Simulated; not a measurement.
# Ni2F4, PBE with spin-orbit coupling: a self-consistent calculation at fixed positions

Program: an electronic-structure code (development build), plane waves with its own PAW datasets. The cell is a known structure type with other elements put in, at an estimated volume. It was generated, and needn't be a real material.

## Input

Lengths are in Å, energies in eV and positions fractional. Keys for the starting density, mixing and convergence are left out.

```yaml
crystal:
  lattice:
    - [4.62859246, 0.0, 0.0]
    - [0.0, 4.62859246, 0.0]
    - [0.0, 0.0, 3.2611841]
  atoms:
    - { symbol: Ni, position: [0.0, 0.0, 0.0], spin: 2, spin_axis: [-0.91025, -0.14291, -0.38861] }
    - { symbol: Ni, position: [0.5, 0.5, 0.5], spin: 2, spin_axis: [-0.91025, -0.14291, -0.38861] }
    - { symbol: F, position: [0.3, 0.3, 0.0] }
    - { symbol: F, position: [0.2, 0.8, 0.5] }
    - { symbol: F, position: [0.7, 0.7, 0.0] }
    - { symbol: F, position: [0.8, 0.2, 0.5] }
kpoints:
  mp_grid: { grid: [4, 4, 6], shift: [0.5, 0.5, 0.0] }
magnetization:
  noncollinear: true
  spin_orbit: true
scf:
  occupations: { method: gaussian, width: 0.1151 }
hamiltonian:
  pseudopotentials: { kind: paw_fr }
  xc: pbe
basis:
  ecutwfc: 420
```

## Result

- Free energy: -14912.5958 eV per cell, -2485.4326 eV per atom (its zero depends on the PAW datasets)
- Energy extrapolated to zero smearing: -14912.5958 eV per cell
- Valence electrons: 64
- k-points at the start of the run: 48
- Spin: spinor wavefunctions
- Total spin moment of the cell: about (0.0, 0.0, 0.0) μB

Electrons near each atom are the smooth valence density's integral over a sphere (radii in Å: Ni 1.38, F 0.96). The spheres may overlap, only waves up to 11 Å⁻¹ are summed, and the values aren't ionic charges. The spin moments are the program's own, under a smooth weight round each atom that overlaps its neighbours', so an atom can show some of a neighbour's spin and they needn't add up to the total.

| Atom | Electrons | Spin moment (x, y, z), μB |
|---|---|---|
| Ni 1 | 17.40 | 0.02, -1.60, 0.02 |
| Ni 2 | 17.40 | -0.01, 1.60, -0.01 |
| F 3 | 6.71 | 0.00, 0.06, 0.00 |
| F 4 | 6.71 | 0.00, -0.06, 0.00 |
| F 5 | 6.71 | 0.00, 0.06, 0.00 |
| F 6 | 6.71 | 0.00, -0.06, 0.00 |

Long-wave Fourier components of the smooth valence density, as its integral over the cell times exp(-iG·r), in electrons:

| h k l | d, Å | Re | Im |
|---|---|---|---|
| 1 1 0 | 3.273 | 29.9 | 0.00 |
| 1 -1 0 | 3.273 | 29.9 | 0.00 |
| 0 1 1 | 2.666 | 19.0 | 0.00 |
| 0 1 -1 | 2.666 | 19.0 | 0.00 |
| 1 0 1 | 2.666 | 19.0 | 0.00 |
| 1 0 -1 | 2.666 | 19.0 | 0.00 |
| 0 2 0 | 2.314 | 8.58 | 0.00 |
| 2 0 0 | 2.314 | 8.58 | 0.00 |
| 1 1 1 | 2.310 | -16.5 | 0.00 |
| 1 1 -1 | 2.310 | -16.5 | 0.00 |
| 1 -1 1 | 2.310 | 16.5 | 0.00 |
| 1 -1 -1 | 2.310 | 16.5 | 0.00 |
| 1 2 0 | 2.070 | 9.21 | 0.00 |
| 1 -2 0 | 2.070 | -9.21 | 0.00 |

This state isn't known to be the ground state.
